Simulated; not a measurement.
# Bi3Cl, a composed functional: a self-consistent calculation at fixed positions

Program: an electronic-structure code (development build), plane waves with its own PAW datasets. The cell is a known structure type with other elements put in, then strained and with its atoms displaced. It was generated, and needn't be a real material.

## Input

Lengths are in Å, energies in eV and positions fractional. Keys for the starting density, mixing and convergence are left out.

```yaml
crystal:
  lattice:
    - [4.657788, -0.059668, -0.150568]
    - [-0.059668, 4.548318, 0.100891]
    - [-0.150568, 0.100891, 4.624212]
  atoms:
    - { symbol: Bi, position: [0.999613, 0.511574, 0.500683] }
    - { symbol: Bi, position: [0.49448, 0.001646, 0.494845] }
    - { symbol: Bi, position: [0.492909, 0.499466, 0.99478] }
    - { symbol: Cl, position: [0.009803, 0.991007, 0.009075] }
kpoints:
  mp_grid: { grid: [4, 4, 4], shift: [0.0, 0.0, 0.5] }
magnetization:
  spin_polarized: false
scf:
  occupations: { method: cold, width: 0.1543 }
  lower_state_search: "off"
hamiltonian:
  pseudopotentials: { kind: paw }
  xc:
    exchange: { pbe: { weight: 1.0, kappa: 1.118, mu: 0.2305 } }
    correlation: { pbe: { weight: 1.0, beta: 0.0527 } }
basis:
  ecutwfc: 420
```

## Result

- Free energy: -38391.6693 eV per cell, -9597.9173 eV per atom (its zero depends on the PAW datasets)
- Energy extrapolated to zero smearing: -38391.6725 eV per cell
- Valence electrons: 52
- k-points at the start of the run: 32
- Spin: not polarised

Electrons near each atom are the smooth valence density's integral over a sphere (radii in Å: Bi 1.40, Cl 1.28). The spheres may overlap, only waves up to 11 Å⁻¹ are summed, and the values aren't ionic charges.

| Atom | Electrons |
|---|---|
| Bi 1 | 12.81 |
| Bi 2 | 12.84 |
| Bi 3 | 12.82 |
| Cl 4 | 6.28 |

Long-wave Fourier components of the smooth valence density, as its integral over the cell times exp(-iG·r), in electrons:

| h k l | d, Å | Re | Im |
|---|---|---|---|
| 1 0 0 | 4.649 | -5.77 | -1.18 |
| 0 0 1 | 4.614 | -5.77 | -0.24 |
| 0 1 0 | 4.544 | -5.68 | 0.94 |
| 1 0 -1 | 3.385 | -4.73 | -0.15 |
| 0 1 1 | 3.309 | -4.68 | -1.18 |
| 1 -1 0 | 3.289 | -4.63 | -1.15 |
| 1 1 0 | 3.212 | -4.50 | 0.78 |
| 1 0 1 | 3.175 | -4.47 | -0.52 |
| 0 1 -1 | 3.170 | -4.51 | 0.46 |
| 1 -1 -1 | 2.780 | 24.8 | 0.53 |
| 1 1 -1 | 2.653 | 23.3 | -0.25 |
| 1 1 1 | 2.619 | 22.9 | 0.25 |
| 1 -1 1 | 2.587 | 22.4 | 0.99 |
| 2 0 0 | 2.325 | 19.1 | 0.64 |

This state isn't known to be the ground state.
